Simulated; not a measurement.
# Bi2As2O8, PBE: a self-consistent calculation at fixed positions

Program: an electronic-structure code (development build), plane waves with its own PAW datasets. The cell is strained, with displaced atoms. It was generated, and needn't be a real material.

## Input

Lengths are in Å, energies in eV and positions fractional. Keys for the starting density, mixing and convergence are left out.

```yaml
crystal:
  lattice:
    - [0.018945, 5.165571, -0.190273]
    - [5.297347, 0.018945, 0.043923]
    - [2.607565, 2.811372, -6.044517]
  atoms:
    - { symbol: Bi, position: [0.491821, 0.498872, 0.011268] }
    - { symbol: Bi, position: [0.251731, 0.750275, 0.498356] }
    - { symbol: As, position: [0.002387, 0.991208, 0.999815] }
    - { symbol: As, position: [0.760453, 0.253929, 0.496874] }
    - { symbol: O, position: [0.227361, 0.292678, 0.856577] }
    - { symbol: O, position: [0.04349, 0.17033, 0.336516] }
    - { symbol: O, position: [0.92861, 0.876638, 0.824306] }
    - { symbol: O, position: [0.614291, 0.47535, 0.340242] }
    - { symbol: O, position: [0.511528, 0.950258, 0.670502] }
    - { symbol: O, position: [0.706546, 0.052267, 0.166997] }
    - { symbol: O, position: [0.831181, 0.387543, 0.665829] }
    - { symbol: O, position: [0.14514, 0.781983, 0.155478] }
kpoints:
  mp_grid: { grid: [4, 4, 3], shift: [0.5, 0.0, 0.5] }
magnetization:
  spin_polarized: false
scf:
  occupations: { method: fermi_dirac, width: 0.0592 }
  lower_state_search: "off"
hamiltonian:
  pseudopotentials: { kind: paw }
  xc: pbe
basis:
  ecutwfc: 420
```

## Result

- Free energy: -39038.8807 eV per cell, -3253.2401 eV per atom (its zero depends on the PAW datasets)
- Energy extrapolated to zero smearing: -39038.8807 eV per cell
- Valence electrons: 108
- k-points at the start of the run: 24
- Spin: not polarised

Electrons near each atom are the smooth valence density's integral over a sphere (radii in Å: Bi 1.40, As 1.40, O 0.95). The spheres may overlap, only waves up to 11 Å⁻¹ are summed, and the values aren't ionic charges.

| Atom | Electrons |
|---|---|
| Bi 1 | 12.37 |
| Bi 2 | 12.38 |
| As 3 | 17.02 |
| As 4 | 16.60 |
| O 5 | 5.77 |
| O 6 | 5.85 |
| O 7 | 5.70 |
| O 8 | 5.72 |
| O 9 | 5.70 |
| O 10 | 5.85 |
| O 11 | 5.69 |
| O 12 | 5.77 |

Long-wave Fourier components of the smooth valence density, as its integral over the cell times exp(-iG·r), in electrons:

| h k l | d, Å | Re | Im |
|---|---|---|---|
| 0 0 1 | 5.959 | 0.50 | -1.05 |
| 0 1 0 | 4.871 | 7.90 | -5.95 |
| 1 0 1 | 4.863 | 5.66 | -6.97 |
| 0 1 1 | 4.810 | 6.95 | 7.27 |
| 1 0 0 | 4.609 | 7.78 | 5.63 |
| 1 1 1 | 3.709 | -0.34 | 0.05 |
| 1 -1 0 | 3.679 | 0.58 | 0.81 |
| 1 0 2 | 3.265 | 5.41 | 3.68 |
| 1 -1 1 | 3.225 | 39.6 | -1.30 |
| 1 1 2 | 3.208 | 38.3 | -0.41 |
| 0 1 -1 | 3.204 | 6.30 | 5.33 |
| 0 1 2 | 3.152 | 5.39 | -5.13 |
| 1 1 0 | 3.093 | 38.4 | -1.12 |
| 1 -1 -1 | 3.044 | 37.9 | 0.77 |

This state isn't known to be the ground state.
